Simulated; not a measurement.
# AgBiSe2, HSE06: a self-consistent calculation at fixed positions

Program: an electronic-structure code (development build), plane waves with its own PAW datasets. The cell is strained, with displaced atoms. It was generated, and needn't be a real material.

## Input

Lengths are in Å, energies in eV and positions fractional. Keys for the starting density, mixing and convergence are left out.

```yaml
crystal:
  lattice:
    - [1.145413, -3.734631, -0.03967]
    - [-0.006373, 2.009978, -3.55943]
    - [5.641841, 3.81989, 0.104673]
  atoms:
    - { symbol: Ag, position: [0.991525, 0.981675, 0.000554] }
    - { symbol: Bi, position: [0.509252, 0.510058, 0.508392] }
    - { symbol: Se, position: [0.215814, 0.665844, 0.80284] }
    - { symbol: Se, position: [0.733093, 0.264454, 0.215934] }
kpoints:
  mp_grid: { grid: [4, 3, 2], shift: [0, 0, 0] }
magnetization:
  spin_polarized: false
scf:
  occupations: { method: fermi_dirac }
hamiltonian:
  pseudopotentials: { kind: paw }
  xc: hse06
basis:
  ecutwfc: 420
```

## Result

The hybrid ran on the mesh above. Its free energy and density were then corrected to a 5×5×3 mesh, by adding the change that a PBE run showed between the two meshes.

- Free energy: -30935.6700 eV per cell, -7733.9175 eV per atom (its zero depends on the PAW datasets)
- Valence electrons: 66
- k-points at the start of the run: 14
- Spin: not polarised

Electrons near each atom are the smooth valence density's integral over a sphere (radii in Å: Ag 1.40, Bi 1.40, Se 1.40). The spheres may overlap, only waves up to 11 Å⁻¹ are summed, and the values aren't ionic charges.

| Atom | Electrons |
|---|---|
| Ag 1 | 18.15 |
| Bi 2 | 12.61 |
| Se 3 | 15.09 |
| Se 4 | 15.03 |

Long-wave Fourier components of the smooth valence density, as the integral over the cell of the density times exp(-iG·r), in electrons:

| h k l | d, Å | Re | Im |
|---|---|---|---|
| 0 0 1 | 6.443 | 12.4 | 0.14 |
| 0 1 0 | 3.586 | -2.33 | 0.59 |
| 1 0 0 | 3.394 | 6.18 | 1.42 |
| 1 -1 -1 | 3.356 | 4.50 | -1.29 |
| 0 1 1 | 3.351 | -0.79 | -3.20 |
| 1 0 -1 | 3.289 | 0.71 | -4.05 |
| 1 -1 0 | 3.228 | -0.31 | 0.52 |
| 0 0 2 | 3.221 | 2.24 | 1.34 |
| 0 1 -1 | 2.953 | 37.5 | 6.34 |
| 1 0 1 | 2.780 | 39.2 | 1.85 |
| 1 -1 -2 | 2.776 | 38.8 | 1.31 |
| 1 0 -2 | 2.615 | -6.03 | -2.69 |
| 0 1 2 | 2.595 | 0.18 | 1.86 |
| 1 -1 1 | 2.570 | -5.09 | 0.71 |

This state isn't known to be the ground state.
